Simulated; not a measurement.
# Rh2Na4O4, PBE: a self-consistent calculation at fixed positions

Program: an electronic-structure code (development build), plane waves with its own PAW datasets. The cell is a known structure type with other elements put in, then strained and with its atoms displaced. It was generated, and needn't be a real material.

## Input

Lengths are in Å, energies in eV and positions fractional. Keys for the starting density, mixing and convergence are left out.

```yaml
crystal:
  lattice:
    - [2.982336, -0.016111, 0.048651]
    - [1.520134, -5.448892, 0.299322]
    - [-0.142849, 0.449106, -8.302126]
  atoms:
    - { symbol: Rh, position: [0.110439, 0.759977, 0.027252] }
    - { symbol: Rh, position: [0.903355, 0.219323, 0.5065] }
    - { symbol: Na, position: [0.476055, 0.182071, 0.165582] }
    - { symbol: Na, position: [0.644488, 0.746705, 0.647492] }
    - { symbol: Na, position: [0.214258, 0.680151, 0.336875] }
    - { symbol: Na, position: [0.872855, 0.282408, 0.83992] }
    - { symbol: O, position: [0.506687, 0.99954, 0.397891] }
    - { symbol: O, position: [0.540944, 0.944388, 0.916488] }
    - { symbol: O, position: [0.283355, 0.43975, 0.593212] }
    - { symbol: O, position: [0.740223, 0.52619, 0.096119] }
kpoints:
  mp_grid: { grid: [6, 4, 2], shift: [0.0, 0.5, 0.0] }
magnetization:
  spin_polarized: false
scf:
  occupations: { method: fermi_dirac }
  lower_state_search: "off"
hamiltonian:
  pseudopotentials: { kind: paw }
  xc: pbe
basis:
  ecutwfc: 420
```

## Result

- Free energy: -21020.7893 eV per cell, -2102.0789 eV per atom (its zero depends on the PAW datasets)
- Energy extrapolated to zero smearing: -21020.6413 eV per cell
- Valence electrons: 94
- k-points at the start of the run: 24
- Spin: not polarised

Electrons near each atom are the smooth valence density's integral over a sphere (radii in Å: Rh 1.40, Na 1.40, O 0.95). The spheres may overlap, only waves up to 11 Å⁻¹ are summed, and the values aren't ionic charges.

| Atom | Electrons |
|---|---|
| Rh 1 | 16.39 |
| Rh 2 | 16.54 |
| Na 3 | 8.48 |
| Na 4 | 8.46 |
| Na 5 | 8.48 |
| Na 6 | 8.35 |
| O 7 | 5.63 |
| O 8 | 5.61 |
| O 9 | 5.67 |
| O 10 | 5.60 |

Long-wave Fourier components of the smooth valence density, as its integral over the cell times exp(-iG·r), in electrons:

| h k l | d, Å | Re | Im |
|---|---|---|---|
| 0 0 1 | 8.266 | -0.55 | -3.36 |
| 0 1 0 | 5.418 | 2.03 | 1.16 |
| 0 1 -1 | 4.764 | -3.12 | 17.3 |
| 0 1 1 | 4.329 | 4.27 | 12.7 |
| 0 0 2 | 4.133 | 20.9 | -5.95 |
| 0 1 -2 | 3.464 | 1.33 | -9.34 |
| 0 1 2 | 3.132 | 5.66 | 10.7 |
| 1 1 0 | 2.880 | 4.86 | -0.02 |
| 1 0 0 | 2.868 | 2.23 | 3.17 |
| 1 1 -1 | 2.771 | -12.8 | 9.86 |
| 0 0 3 | 2.755 | -0.36 | -0.75 |
| 1 0 -1 | 2.713 | 11.6 | -6.05 |
| 0 2 0 | 2.709 | -24.7 | -5.66 |
| 1 0 1 | 2.707 | -10.5 | 2.01 |

This state isn't known to be the ground state.
